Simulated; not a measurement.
# V4F6Ge4, r2SCAN: a self-consistent calculation at fixed positions

Program: an electronic-structure code (development build), plane waves with its own PAW datasets. The cell is disordered. It was generated, and needn't be a real material.

## Input

Lengths are in Å, energies in eV and positions fractional. Keys for the starting density, mixing and convergence are left out.

```yaml
crystal:
  lattice:
    - [6.26685, -0.990372, -0.400356]
    - [0.14584, 6.424331, -0.999078]
    - [-0.232482, 0.496779, 5.443253]
  atoms:
    - { symbol: V, position: [0.93669, 0.895374, 0.575481] }
    - { symbol: V, position: [0.953982, 0.525663, 0.882251] }
    - { symbol: V, position: [0.640335, 0.234122, 0.488301] }
    - { symbol: V, position: [0.623637, 0.743164, 0.117027] }
    - { symbol: F, position: [0.457325, 0.383099, 0.135868] }
    - { symbol: F, position: [0.054739, 0.890001, 0.048126] }
    - { symbol: F, position: [0.081916, 0.249173, 0.65313] }
    - { symbol: F, position: [0.185645, 0.256466, 0.07074] }
    - { symbol: F, position: [0.268325, 0.775741, 0.936709] }
    - { symbol: F, position: [0.598085, 0.617417, 0.523108] }
    - { symbol: Ge, position: [0.42103, 0.091022, 0.892101] }
    - { symbol: Ge, position: [0.369194, 0.467048, 0.750181] }
    - { symbol: Ge, position: [0.839284, 0.130315, 0.027876] }
    - { symbol: Ge, position: [0.359678, 0.843793, 0.479056] }
kpoints:
  mp_grid: { grid: [3, 3, 4], shift: [0.0, 0.5, 0.5] }
magnetization:
  spin_polarized: false
scf:
  occupations: { method: fermi_dirac }
  lower_state_search: "off"
hamiltonian:
  pseudopotentials: { kind: paw }
  xc: r2scan
basis:
  ecutwfc: 500
```

## Result

- Free energy: -33722.3687 eV per cell, -2408.7406 eV per atom (its zero depends on the PAW datasets)
- Energy extrapolated to zero smearing: -33722.1377 eV per cell
- Valence electrons: 150
- k-points at the start of the run: 18
- Spin: not polarised

Electrons near each atom are the smooth valence density's integral over a sphere (radii in Å: V 1.40, F 0.96, Ge 1.40). The spheres may overlap, only waves up to 11 Å⁻¹ are summed, and the values aren't ionic charges.

| Atom | Electrons |
|---|---|
| V 1 | 11.53 |
| V 2 | 11.57 |
| V 3 | 11.57 |
| V 4 | 11.64 |
| F 5 | 6.74 |
| F 6 | 6.71 |
| F 7 | 6.70 |
| F 8 | 6.73 |
| F 9 | 6.75 |
| F 10 | 6.70 |
| Ge 11 | 12.80 |
| Ge 12 | 12.75 |
| Ge 13 | 12.77 |
| Ge 14 | 12.70 |

Long-wave Fourier components of the smooth valence density, as its integral over the cell times exp(-iG·r), in electrons:

| h k l | d, Å | Re | Im |
|---|---|---|---|
| 0 1 0 | 6.434 | 8.51 | -1.76 |
| 1 0 0 | 6.258 | -12.7 | -5.64 |
| 0 0 1 | 5.415 | 17.0 | 19.4 |
| 1 -1 0 | 4.812 | 6.51 | 3.50 |
| 1 0 -1 | 4.381 | -3.43 | -12.7 |
| 0 1 -1 | 4.316 | -6.00 | -0.27 |
| 1 1 0 | 4.218 | 11.7 | 1.04 |
| 0 1 1 | 3.989 | 5.27 | -16.4 |
| 1 0 1 | 3.858 | 23.0 | 1.39 |
| 1 -1 -1 | 3.668 | -2.18 | 7.16 |
| 1 1 -1 | 3.576 | -6.29 | 8.51 |
| 1 -1 1 | 3.530 | 3.62 | -1.92 |
| 0 2 0 | 3.217 | -12.3 | 5.13 |
| 2 0 0 | 3.129 | 14.3 | 16.8 |

This state isn't known to be the ground state.
